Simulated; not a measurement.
# Se6Al4, a composed functional: a self-consistent calculation at fixed positions

Program: an electronic-structure code (development build), plane waves with its own PAW datasets. The cell is strained, with displaced atoms. It was generated, and needn't be a real material.

## Input

Lengths are in Å, energies in eV and positions fractional. Keys for the starting density, mixing and convergence are left out.

```yaml
crystal:
  lattice:
    - [0.013211, 6.547967, 0.058746]
    - [5.714173, -3.26252, 0.002237]
    - [3.669906, -0.04729, -6.172757]
  atoms:
    - { symbol: Se, position: [0.783127, 0.354719, 0.98316] }
    - { symbol: Se, position: [0.591203, 0.328499, 0.511504] }
    - { symbol: Se, position: [0.055844, 0.999412, 0.985607] }
    - { symbol: Se, position: [0.908411, 0.971284, 0.516942] }
    - { symbol: Se, position: [0.406703, 0.641713, 0.025211] }
    - { symbol: Se, position: [0.262829, 0.689831, 0.515848] }
    - { symbol: Al, position: [0.465626, 0.089345, 0.878254] }
    - { symbol: Al, position: [0.616721, 0.075229, 0.369907] }
    - { symbol: Al, position: [0.114834, 0.41464, 0.872818] }
    - { symbol: Al, position: [0.282773, 0.411377, 0.35913] }
kpoints:
  mp_grid: { grid: [2, 2, 2], shift: [0, 0, 0] }
magnetization:
  spin_polarized: false
scf:
  occupations: { method: fermi_dirac }
hamiltonian:
  pseudopotentials: { kind: paw }
  xc:
    exchange: hjs_pbesol
    correlation: pbesol
    exx: { coeff: 0.331, omega: 0.275 }
basis:
  ecutwfc: 420
```

## Result

The hybrid ran on the mesh above. Its free energy and density were then corrected to a 4×4×3 mesh, by adding the change that a PBEsol run showed between the two meshes.

- Free energy: -34784.8083 eV per cell, -3478.4808 eV per atom (its zero depends on the PAW datasets)
- Valence electrons: 108
- k-points at the start of the run: 8
- Spin: not polarised

Electrons near each atom are the smooth valence density's integral over a sphere (radii in Å: Se 1.40, Al 1.40). The spheres may overlap, only waves up to 11 Å⁻¹ are summed, and the values aren't ionic charges.

| Atom | Electrons |
|---|---|
| Se 1 | 15.41 |
| Se 2 | 15.29 |
| Se 3 | 15.12 |
| Se 4 | 15.11 |
| Se 5 | 15.40 |
| Se 6 | 15.38 |
| Al 7 | 2.29 |
| Al 8 | 2.45 |
| Al 9 | 2.83 |
| Al 10 | 2.48 |

Long-wave Fourier components of the smooth valence density, as its integral over the cell times exp(-iG·r), in electrons:

| h k l | d, Å | Re | Im |
|---|---|---|---|
| 0 0 1 | 6.192 | -0.03 | 4.41 |
| 1 0 0 | 5.487 | 1.60 | 0.40 |
| 1 -1 0 | 5.424 | -0.74 | 2.74 |
| 0 1 1 | 5.422 | -3.12 | -1.36 |
| 0 1 0 | 4.933 | -1.02 | -0.05 |
| 1 -1 -1 | 4.844 | -1.95 | 5.42 |
| 1 0 1 | 4.789 | 4.50 | 3.36 |
| 1 0 -1 | 3.652 | 6.95 | -4.04 |
| 1 -1 1 | 3.592 | 5.03 | 3.47 |
| 0 1 2 | 3.555 | 6.81 | 4.48 |
| 1 1 1 | 3.300 | -1.02 | -31.5 |
| 1 -2 -1 | 3.289 | 0.58 | -37.1 |
| 2 -1 0 | 3.274 | 37.8 | -0.23 |
| 0 1 -1 | 3.157 | -6.23 | -4.62 |

This state isn't known to be the ground state.
